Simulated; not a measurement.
# Ti2, a composed functional: a self-consistent calculation at fixed positions

Program: an electronic-structure code (development build), plane waves with its own PAW datasets. The cell is a known structure type with other elements put in, at an estimated volume. It was generated, and needn't be a real material.

## Input

Lengths are in Å, energies in eV and positions fractional. Keys for the starting density, mixing and convergence are left out.

```yaml
crystal:
  lattice:
    - [2.843589, 0.0, 0.0]
    - [-1.421795, 2.462621, 0.0]
    - [0.0, 0.0, 4.429775]
  atoms:
    - { symbol: Ti, position: [0.33333, 0.66667, 0.25] }
    - { symbol: Ti, position: [0.66666, 0.33333, 0.75] }
kpoints:
  mp_grid: { grid: [7, 7, 4], shift: [0.0, 0.0, 0.0] }
magnetization:
  spin_polarized: false
scf:
  occupations: { method: tetrahedron }
  lower_state_search: "off"
hamiltonian:
  pseudopotentials: { kind: paw }
  xc:
    exchange: { pbe: { weight: 1.0, kappa: 0.784, mu: 0.1593 } }
    correlation: pbesol
basis:
  ecutwfc: 420
```

## Result

- Free energy: -4970.1473 eV per cell, -2485.0737 eV per atom (its zero depends on the PAW datasets)
- Valence electrons: 24
- k-points at the start of the run: 24
- Spin: not polarised

Electrons near each atom are the smooth valence density's integral over a sphere (radii in Å: Ti 1.40). The spheres may overlap, only waves up to 11 Å⁻¹ are summed, and the values aren't ionic charges.

| Atom | Electrons |
|---|---|
| Ti 1 | 11.18 |
| Ti 2 | 11.18 |

Long-wave Fourier components of the smooth valence density, as its integral over the cell times exp(-iG·r), in electrons:

| h k l | d, Å | Re | Im |
|---|---|---|---|
| 1 -1 0 | 2.463 | -6.13 | 0.00 |
| 1 0 0 | 2.463 | -6.13 | 0.00 |
| 0 1 0 | 2.463 | -6.13 | 0.00 |
| 0 0 2 | 2.215 | -10.9 | 0.00 |
| 1 -1 1 | 2.152 | 9.06 | 0.00 |
| 1 -1 -1 | 2.152 | -9.06 | 0.00 |
| 0 1 1 | 2.152 | 9.06 | 0.00 |
| 0 1 -1 | 2.152 | -9.06 | 0.00 |
| 1 0 1 | 2.152 | -9.06 | 0.00 |
| 1 0 -1 | 2.152 | 9.06 | 0.00 |
| 1 0 2 | 1.647 | 3.69 | 0.00 |
| 1 0 -2 | 1.647 | 3.69 | 0.00 |
| 1 -1 2 | 1.647 | 3.69 | 0.00 |
| 1 -1 -2 | 1.647 | 3.69 | 0.00 |

This state isn't known to be the ground state.
